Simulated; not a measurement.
# Cu2Sc2O4, PBE +U with spin-orbit coupling: a self-consistent calculation at fixed positions

Program: an electronic-structure code (development build), plane waves with its own PAW datasets. The cell matches entry 4000168 of the Crystallography Open Database, at 0.984 times its volume per atom.

## Input

Lengths are in Å, energies in eV and positions fractional. Keys for the starting density, mixing and convergence are left out.

```yaml
crystal:
  lattice:
    - [3.23018402, 0.0, 0.0]
    - [-1.61509201, 2.79742372, 0.0]
    - [0.0, 0.0, 11.37607306]
  atoms:
    - { symbol: Cu, position: [0.3333, 0.6667, 0.25], spin: 1, spin_axis: [0.0, 0.0, 1.0] }
    - { symbol: Cu, position: [0.6666, 0.3333, 0.75], spin: 1, spin_axis: [0.0, 0.0, 1.0] }
    - { symbol: Sc, position: [0.0, 0.0, 0.0] }
    - { symbol: Sc, position: [0.0, 0.0, 0.5] }
    - { symbol: O, position: [0.3333, 0.6667, 0.09] }
    - { symbol: O, position: [0.6666, 0.3333, 0.59] }
    - { symbol: O, position: [0.3333, 0.6667, 0.41] }
    - { symbol: O, position: [0.6667, 0.3334, 0.91] }
kpoints:
  mp_grid: { grid: [6, 6, 2], shift: [0.0, 0.0, 0.0] }
magnetization:
  noncollinear: true
  spin_orbit: true
scf:
  occupations: { method: methfessel_paxton, width: 0.0632 }
hamiltonian:
  pseudopotentials: { kind: paw_fr }
  xc: pbe
  hubbard:
    projectors: all-electron-ortho-atomic
    sites: [{ species: Cu, l: d, u: 3.15, j: 0.42 }]
basis:
  ecutwfc: 420
```

## Result

- Free energy: -19800.8013 eV per cell, -2475.1002 eV per atom (its zero depends on the PAW datasets)
- Energy extrapolated to zero smearing: -19800.8013 eV per cell
- Valence electrons: 84
- k-points at the start of the run: 72
- Spin: spinor wavefunctions, with every site's spin moment under 0.01 μB

Electrons near each atom are the smooth valence density's integral over a sphere (radii in Å: Cu 1.40, Sc 1.40, O 0.95). The spheres may overlap, only waves up to 11 Å⁻¹ are summed, and the values aren't ionic charges.

| Atom | Electrons |
|---|---|
| Cu 1 | 19.08 |
| Cu 2 | 19.08 |
| Sc 3 | 9.92 |
| Sc 4 | 9.92 |
| O 5 | 5.77 |
| O 6 | 5.77 |
| O 7 | 5.77 |
| O 8 | 5.77 |

Eigenvalues of the Hubbard occupation matrices (spin and orbital together):

- Cu 1 3d: 0.87 0.87 0.99 0.99 0.99 0.99 1.00 1.00 1.00 1.00
- Cu 2 3d: 0.87 0.87 0.99 0.99 0.99 0.99 1.00 1.00 1.00 1.00

Long-wave Fourier components of the smooth valence density, as its integral over the cell times exp(-iG·r), in electrons:

| h k l | d, Å | Re | Im |
|---|---|---|---|
| 0 0 2 | 5.688 | -7.28 | 0.00 |
| 0 0 4 | 2.844 | 29.6 | 0.00 |
| 0 1 0 | 2.797 | -10.9 | 0.00 |
| 1 0 0 | 2.797 | -10.9 | -0.01 |
| 1 -1 0 | 2.797 | -10.9 | -0.01 |
| 0 1 1 | 2.716 | 31.8 | 0.00 |
| 0 1 -1 | 2.716 | -31.8 | 0.00 |
| 1 0 1 | 2.716 | -31.8 | -0.01 |
| 1 0 -1 | 2.716 | 31.8 | 0.01 |
| 1 -1 1 | 2.716 | 31.8 | 0.01 |
| 1 -1 -1 | 2.716 | -31.8 | -0.01 |
| 0 1 2 | 2.510 | 20.6 | 0.00 |
| 0 1 -2 | 2.510 | 20.6 | 0.00 |
| 1 0 2 | 2.510 | 20.6 | 0.01 |

This state isn't known to be the ground state.
